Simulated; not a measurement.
# O4Se4TiGd4, PBE: a self-consistent calculation at fixed positions

Program: an electronic-structure code (development build), plane waves with its own PAW datasets. The cell is strained, with displaced atoms. It was generated, and needn't be a real material.

## Input

Lengths are in Å, energies in eV and positions fractional. Keys for the starting density, mixing and convergence are left out.

```yaml
crystal:
  lattice:
    - [0.009103, 3.690726, -0.006386]
    - [7.741348, -1.826257, 0.028034]
    - [-3.379551, 1.851629, -8.442092]
  atoms:
    - { symbol: O, position: [0.340598, 0.035434, 0.393545] }
    - { symbol: O, position: [0.707119, 0.958681, 0.592171] }
    - { symbol: Se, position: [0.614223, 0.21091, 0.99218] }
    - { symbol: Se, position: [0.417547, 0.754377, 0.009982] }
    - { symbol: Se, position: [0.122921, 0.600922, 0.34946] }
    - { symbol: Se, position: [0.916148, 0.402425, 0.62541] }
    - { symbol: Ti, position: [0.011943, 0.006644, 0.010709] }
    - { symbol: Gd, position: [0.465082, 0.280232, 0.341559] }
    - { symbol: Gd, position: [0.504153, 0.726548, 0.676008] }
    - { symbol: O, position: [0.952262, 0.11667, 0.217367] }
    - { symbol: O, position: [0.022357, 0.865313, 0.783297] }
    - { symbol: Gd, position: [0.769761, 0.895325, 0.332461] }
    - { symbol: Gd, position: [0.279072, 0.126787, 0.667263] }
kpoints:
  mp_grid: { grid: [5, 3, 2], shift: [0.5, 0.0, 0.0] }
magnetization:
  spin_polarized: false
scf:
  occupations: { method: fermi_dirac }
  lower_state_search: "off"
hamiltonian:
  pseudopotentials: { kind: paw }
  xc: pbe
basis:
  ecutwfc: 420
```

## Result

- Free energy: -63967.5873 eV per cell, -4920.5836 eV per atom (its zero depends on the PAW datasets)
- Energy extrapolated to zero smearing: -63966.0991 eV per cell
- Valence electrons: 172
- k-points at the start of the run: 16
- Spin: not polarised

Electrons near each atom are the smooth valence density's integral over a sphere (radii in Å: O 0.95, Se 1.40, Ti 1.40, Gd 1.40). The spheres may overlap, only waves up to 11 Å⁻¹ are summed, and the values aren't ionic charges.

| Atom | Electrons |
|---|---|
| O 1 | 5.84 |
| O 2 | 5.76 |
| Se 3 | 15.16 |
| Se 4 | 15.03 |
| Se 5 | 15.02 |
| Se 6 | 15.13 |
| Ti 7 | 11.81 |
| Gd 8 | 16.04 |
| Gd 9 | 16.04 |
| O 10 | 5.83 |
| O 11 | 5.76 |
| Gd 12 | 16.22 |
| Gd 13 | 15.99 |

Long-wave Fourier components of the smooth valence density, as its integral over the cell times exp(-iG·r), in electrons:

| h k l | d, Å | Re | Im |
|---|---|---|---|
| 0 0 1 | 8.428 | -18.0 | -2.05 |
| 0 1 0 | 7.180 | 28.2 | -0.56 |
| 0 1 -1 | 6.888 | 17.3 | 4.20 |
| 0 1 1 | 4.669 | 8.97 | 1.66 |
| 0 1 -2 | 4.432 | 9.97 | -4.76 |
| 0 0 2 | 4.214 | -2.36 | -0.44 |
| 0 2 -1 | 3.867 | -15.5 | -2.44 |
| 0 2 0 | 3.590 | -18.1 | -4.95 |
| 1 0 0 | 3.567 | -11.1 | -1.80 |
| 1 -1 1 | 3.562 | -0.94 | 0.48 |
| 0 2 -2 | 3.444 | 0.76 | -1.68 |
| 1 0 1 | 3.439 | -3.81 | -0.17 |
| 1 -1 0 | 3.426 | -6.49 | 5.68 |
| 0 1 2 | 3.154 | -1.28 | -3.51 |

This state isn't known to be the ground state.
